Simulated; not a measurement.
# Ge2B2Yb, a composed functional: a self-consistent calculation at fixed positions

Program: an electronic-structure code (development build), plane waves with its own PAW datasets. The cell is a known structure type with other elements put in, then strained and with its atoms displaced. It was generated, and needn't be a real material.

## Input

Lengths are in Å, energies in eV and positions fractional. Keys for the starting density, mixing and convergence are left out.

```yaml
crystal:
  lattice:
    - [-0.009994, 3.995105, 0.006529]
    - [4.024507, -0.009994, -0.016751]
    - [2.026711, 1.984973, -4.72746]
  atoms:
    - { symbol: Ge, position: [0.381444, 0.394616, 0.24127] }
    - { symbol: Ge, position: [0.640635, 0.608359, 0.778005] }
    - { symbol: B, position: [0.758684, 0.242007, 0.501819] }
    - { symbol: B, position: [0.280853, 0.765619, 0.47485] }
    - { symbol: Yb, position: [0.956624, 0.980583, 0.026927] }
kpoints:
  mp_grid: { grid: [3, 3, 2], shift: [0, 0, 0] }
magnetization:
  spin_polarized: false
scf:
  occupations: { method: gaussian, width: 0.0478 }
hamiltonian:
  pseudopotentials: { kind: paw }
  xc:
    exchange: pbe
    correlation: pbe
    exx: { coeff: 0.132, omega: 0.114 }
basis:
  ecutwfc: 420
```

## Result

The hybrid ran on the mesh above. Its free energy and density were then corrected to a 5×5×4 mesh, by adding the change that a PBE run showed between the two meshes.

- Free energy: -22693.6175 eV per cell, -4538.7235 eV per atom (its zero depends on the PAW datasets)
- Valence electrons: 58
- k-points at the start of the run: 10
- Spin: not polarised

Electrons near each atom are the smooth valence density's integral over a sphere (radii in Å: Ge 1.40, B 1.15, Yb 1.40). The spheres may overlap, only waves up to 11 Å⁻¹ are summed, and the values aren't ionic charges.

| Atom | Electrons |
|---|---|
| Ge 1 | 13.38 |
| Ge 2 | 13.23 |
| B 3 | 2.49 |
| B 4 | 2.48 |
| Yb 5 | 22.16 |

Long-wave Fourier components of the smooth valence density, as its integral over the cell times exp(-iG·r), in electrons:

| h k l | d, Å | Re | Im |
|---|---|---|---|
| 0 0 1 | 4.722 | 18.2 | -3.89 |
| 0 1 1 | 3.713 | 3.22 | 0.20 |
| 0 1 0 | 3.691 | 1.65 | 2.40 |
| 1 0 0 | 3.684 | 2.68 | 6.04 |
| 1 0 1 | 3.675 | 1.09 | 4.15 |
| 1 -1 0 | 2.842 | 31.8 | 1.55 |
| 1 1 1 | 2.828 | 31.5 | 1.17 |
| 0 1 2 | 2.490 | 24.6 | -4.52 |
| 1 0 -1 | 2.477 | 24.4 | 6.06 |
| 0 1 -1 | 2.470 | 22.6 | 4.64 |
| 1 0 2 | 2.469 | 23.1 | -2.57 |
| 1 -1 -1 | 2.444 | 14.8 | 4.20 |
| 1 1 2 | 2.430 | 18.4 | 0.28 |
| 1 -1 1 | 2.426 | 20.2 | -0.86 |

This state isn't known to be the ground state.
